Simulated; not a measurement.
# F6Rb2Te, r2SCAN: a self-consistent calculation at fixed positions

Program: an electronic-structure code (development build), plane waves with its own PAW datasets. The cell is a known structure type with other elements put in, at an estimated volume. It was generated, and needn't be a real material.

## Input

Lengths are in Å, energies in eV and positions fractional. Keys for the starting density, mixing and convergence are left out.

```yaml
crystal:
  lattice:
    - [0.0, 4.594997, 4.594997]
    - [4.594997, 0.0, 4.594997]
    - [4.594997, 4.594997, 0.0]
  atoms:
    - { symbol: F, position: [0.75, 0.25, 0.25] }
    - { symbol: F, position: [0.25, 0.75, 0.25] }
    - { symbol: F, position: [0.25, 0.75, 0.75] }
    - { symbol: F, position: [0.75, 0.25, 0.75] }
    - { symbol: F, position: [0.25, 0.25, 0.75] }
    - { symbol: F, position: [0.75, 0.75, 0.25] }
    - { symbol: Rb, position: [0.25, 0.25, 0.25] }
    - { symbol: Rb, position: [0.75, 0.75, 0.75] }
    - { symbol: Te, position: [0.0, 0.0, 0.0] }
kpoints:
  mp_grid: { grid: [4, 4, 4], shift: [0.0, 0.0, 0.0] }
magnetization:
  spin_polarized: false
scf:
  occupations: { method: fermi_dirac }
  lower_state_search: "off"
hamiltonian:
  pseudopotentials: { kind: paw }
  xc: r2scan
basis:
  ecutwfc: 500
```

## Result

- Free energy: -18412.9531 eV per cell, -2045.8837 eV per atom (its zero depends on the PAW datasets)
- Energy extrapolated to zero smearing: -18412.9531 eV per cell
- Valence electrons: 76
- k-points at the start of the run: 8
- Spin: not polarised

Electrons near each atom are the smooth valence density's integral over a sphere (radii in Å: F 0.96, Rb 1.40, Te 1.40). The spheres may overlap, only waves up to 11 Å⁻¹ are summed, and the values aren't ionic charges.

| Atom | Electrons |
|---|---|
| F 1 | 6.62 |
| F 2 | 6.62 |
| F 3 | 6.62 |
| F 4 | 6.62 |
| F 5 | 6.62 |
| F 6 | 6.62 |
| Rb 7 | 7.43 |
| Rb 8 | 7.43 |
| Te 9 | 13.46 |

Long-wave Fourier components of the smooth valence density, as its integral over the cell times exp(-iG·r), in electrons:

| h k l | d, Å | Re | Im |
|---|---|---|---|
| 0 0 1 | 5.306 | 12.5 | 0.00 |
| 0 1 0 | 5.306 | 12.5 | 0.00 |
| 1 0 0 | 5.306 | 12.5 | 0.00 |
| 1 1 1 | 5.306 | 12.5 | 0.00 |
| 0 1 1 | 4.595 | 12.5 | 0.00 |
| 1 0 1 | 4.595 | 12.5 | 0.00 |
| 1 1 0 | 4.595 | 12.5 | 0.00 |
| 0 1 -1 | 3.249 | 7.42 | 0.00 |
| 1 0 -1 | 3.249 | 7.42 | 0.00 |
| 1 1 2 | 3.249 | 7.42 | 0.00 |
| 1 2 1 | 3.249 | 7.42 | 0.00 |
| 1 -1 0 | 3.249 | 7.42 | 0.00 |
| 2 1 1 | 3.249 | 7.42 | 0.00 |
| 0 1 2 | 2.771 | 8.56 | 0.00 |

This state isn't known to be the ground state.
